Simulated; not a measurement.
# Ag2F2Cl, PBE: a self-consistent calculation at fixed positions

Program: an electronic-structure code (development build), plane waves with its own PAW datasets. The cell is a crystal's, with a point defect. It was generated, and needn't be a real material.

## Input

Lengths are in Å, energies in eV and positions fractional. Keys for the starting density, mixing and convergence are left out.

```yaml
crystal:
  lattice:
    - [-2.779341, -0.019017, 2.824402]
    - [2.828648, -0.064372, 2.873709]
    - [-0.045356, 5.659731, -0.083389]
  atoms:
    - { symbol: Ag, position: [0.004413, 0.988102, 0.995112] }
    - { symbol: Ag, position: [0.501873, 0.488915, 0.504707] }
    - { symbol: F, position: [0.004309, 0.999719, 0.497628] }
    - { symbol: F, position: [0.497716, 0.502998, 0.999411] }
    - { symbol: Cl, position: [0.997281, 0.477494, 0.742389] }
kpoints:
  mp_grid: { grid: [5, 5, 3], shift: [0.0, 0.5, 0.0] }
magnetization:
  spin_polarized: false
scf:
  occupations: { method: fermi_dirac }
  lower_state_search: "off"
hamiltonian:
  pseudopotentials: { kind: paw }
  xc: pbe
basis:
  ecutwfc: 420
```

## Result

- Free energy: -17873.5756 eV per cell, -3574.7151 eV per atom (its zero depends on the PAW datasets)
- Energy extrapolated to zero smearing: -17873.5079 eV per cell
- Valence electrons: 59
- k-points at the start of the run: 38
- Spin: not polarised

Electrons near each atom are the smooth valence density's integral over a sphere (radii in Å: Ag 1.40, F 0.96, Cl 1.28). The spheres may overlap, only waves up to 11 Å⁻¹ are summed, and the values aren't ionic charges.

| Atom | Electrons |
|---|---|
| Ag 1 | 17.80 |
| Ag 2 | 17.87 |
| F 3 | 6.59 |
| F 4 | 6.59 |
| Cl 5 | 6.28 |

Long-wave Fourier components of the smooth valence density, as its integral over the cell times exp(-iG·r), in electrons:

| h k l | d, Å | Re | Im |
|---|---|---|---|
| 0 0 1 | 5.657 | -0.27 | 6.67 |
| 0 1 0 | 4.030 | -4.64 | -0.44 |
| 1 0 0 | 3.962 | 4.61 | -0.40 |
| 0 1 -1 | 3.333 | 15.0 | 6.06 |
| 1 0 -1 | 3.259 | 15.1 | -4.20 |
| 0 1 1 | 3.234 | 15.7 | -1.83 |
| 1 0 1 | 3.231 | 14.9 | 3.25 |
| 1 1 0 | 2.848 | 31.8 | 0.62 |
| 0 0 2 | 2.829 | 31.7 | -0.09 |
| 1 -1 0 | 2.803 | 31.4 | -1.82 |
| 1 1 -1 | 2.574 | -0.23 | 2.00 |
| 1 -1 1 | 2.528 | -0.14 | -1.86 |
| 1 1 1 | 2.514 | 0.49 | -1.91 |
| 1 -1 -1 | 2.496 | 0.35 | 1.95 |

This state isn't known to be the ground state.
